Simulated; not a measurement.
# ErP, r2SCAN: a self-consistent calculation at fixed positions

Program: an electronic-structure code (development build), plane waves with its own PAW datasets. The cell is a known structure type with other elements put in, at an estimated volume. It was generated, and needn't be a real material.

## Input

Lengths are in Å, energies in eV and positions fractional. Keys for the starting density, mixing and convergence are left out.

```yaml
crystal:
  lattice:
    - [0.0, 2.779374, 2.779374]
    - [2.779374, 0.0, 2.779374]
    - [2.779374, 2.779374, 0.0]
  atoms:
    - { symbol: Er, position: [0.0, 0.0, 0.0] }
    - { symbol: P, position: [0.5, 0.5, 0.5] }
kpoints:
  mp_grid: { grid: [6, 6, 6], shift: [0.0, 0.0, 0.0] }
magnetization:
  spin_polarized: false
scf:
  occupations: { method: fermi_dirac, width: 0.0339 }
hamiltonian:
  pseudopotentials: { kind: paw }
  xc: r2scan
basis:
  ecutwfc: 500
```

## Result

- Free energy: -12858.6947 eV per cell, -6429.3474 eV per atom (its zero depends on the PAW datasets)
- Energy extrapolated to zero smearing: -12858.6503 eV per cell
- Valence electrons: 27
- k-points at the start of the run: 112 (the crystal's symmetry wasn't imposed)
- Spin: not polarised

Electrons near each atom are the smooth valence density's integral over a sphere (radii in Å: Er 1.40, P 1.39). The spheres may overlap, only waves up to 11 Å⁻¹ are summed, and the values aren't ionic charges.

| Atom | Electrons |
|---|---|
| Er 1 | 20.00 |
| P 2 | 4.67 |

Long-wave Fourier components of the smooth valence density, as its integral over the cell times exp(-iG·r), in electrons:

| h k l | d, Å | Re | Im |
|---|---|---|---|
| 0 0 1 | 3.209 | 13.0 | 0.00 |
| 0 1 0 | 3.209 | 13.0 | 0.00 |
| 1 0 0 | 3.209 | 13.0 | 0.00 |
| 1 1 1 | 3.209 | 13.0 | 0.00 |
| 0 1 1 | 2.779 | 15.3 | 0.00 |
| 1 0 1 | 2.779 | 15.3 | 0.00 |
| 1 1 0 | 2.779 | 15.3 | 0.00 |
| 1 2 1 | 1.965 | 10.2 | 0.00 |
| 2 1 1 | 1.965 | 10.2 | 0.00 |
| 0 1 -1 | 1.965 | 10.2 | 0.00 |
| 1 0 -1 | 1.965 | 10.2 | 0.00 |
| 1 1 2 | 1.965 | 10.2 | 0.00 |
| 1 -1 0 | 1.965 | 10.2 | 0.00 |
| 1 1 -1 | 1.676 | 8.19 | 0.00 |

This state isn't known to be the ground state.
